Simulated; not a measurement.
# Ag4O4Rb4, RPBE: a self-consistent calculation at fixed positions

Program: an electronic-structure code (development build), plane waves with its own PAW datasets. The cell is a slab in vacuum. It was generated, and needn't be a real material.

## Input

Lengths are in Å, energies in eV and positions fractional. Keys for the starting density, mixing and convergence are left out.

```yaml
crystal:
  lattice:
    - [7.707923, 0.0, 0.0]
    - [-2.088514, 5.286598, 0.0]
    - [0.0, 0.0, 21.55912751]
  atoms:
    - { symbol: Ag, position: [0.295038, 0.912027, 0.50070009] }
    - { symbol: Ag, position: [0.99647, 0.729567, 0.40307802] }
    - { symbol: Ag, position: [0.708281, 0.628918, 0.50254041] }
    - { symbol: Ag, position: [0.02679, 0.758794, 0.60354767] }
    - { symbol: O, position: [0.293476, 0.905558, 0.59263396] }
    - { symbol: O, position: [0.300611, 0.917085, 0.4068713] }
    - { symbol: O, position: [0.712626, 0.609273, 0.40541481] }
    - { symbol: O, position: [0.719544, 0.602057, 0.58841525] }
    - { symbol: Rb, position: [0.690317, 0.110801, 0.60573544] }
    - { symbol: Rb, position: [0.307925, 0.41189, 0.6050986] }
    - { symbol: Rb, position: [0.312748, 0.422226, 0.39426456] }
    - { symbol: Rb, position: [0.686312, 0.084326, 0.39783604] }
kpoints:
  mp_grid: { grid: [3, 4, 1], shift: [0.0, 0.5, 0.0] }
magnetization:
  spin_polarized: false
scf:
  occupations: { method: methfessel_paxton, width: 0.0934 }
  lower_state_search: "off"
hamiltonian:
  pseudopotentials: { kind: paw }
  xc: rpbe
efield:
  axis: 3
  dipole_correction: true
basis:
  ecutwfc: 420
```

## Result

- Free energy: -45765.4626 eV per cell, -3813.7885 eV per atom (its zero depends on the PAW datasets)
- Energy extrapolated to zero smearing: -45765.4626 eV per cell
- Valence electrons: 136
- k-points at the start of the run: 6
- Spin: not polarised

Electrons near each atom are the smooth valence density's integral over a sphere (radii in Å: Ag 1.40, O 0.95, Rb 1.40). The spheres may overlap, only waves up to 11 Å⁻¹ are summed, and the values aren't ionic charges.

| Atom | Electrons |
|---|---|
| Ag 1 | 18.32 |
| Ag 2 | 18.12 |
| Ag 3 | 18.43 |
| Ag 4 | 18.23 |
| O 5 | 5.66 |
| O 6 | 5.56 |
| O 7 | 5.58 |
| O 8 | 5.63 |
| Rb 9 | 7.48 |
| Rb 10 | 7.48 |
| Rb 11 | 7.48 |
| Rb 12 | 7.49 |

Long-wave Fourier components of the smooth valence density, as the integral over the cell of the density times exp(-iG·r), in electrons:

| h k l | d, Å | Re | Im |
|---|---|---|---|
| 0 0 1 | 21.559 | -116 | 0.91 |
| 0 0 2 | 10.780 | 66.0 | -1.05 |
| 0 0 3 | 7.186 | -8.25 | 0.29 |
| 1 0 0 | 7.169 | 8.09 | -2.21 |
| 1 0 1 | 6.803 | -2.85 | 2.45 |
| 1 0 -1 | 6.803 | -6.53 | 0.70 |
| 1 0 2 | 5.969 | -6.76 | -0.89 |
| 1 0 -2 | 5.969 | -1.16 | 0.83 |
| 0 0 4 | 5.390 | -33.1 | 0.74 |
| 0 1 0 | 5.287 | 1.47 | 52.3 |
| 1 -1 0 | 5.282 | -1.94 | -51.1 |
| 0 1 1 | 5.135 | -1.69 | -45.0 |
| 0 1 -1 | 5.135 | -1.71 | -47.8 |
| 1 -1 1 | 5.130 | 2.37 | 44.6 |

This state isn't known to be the ground state.
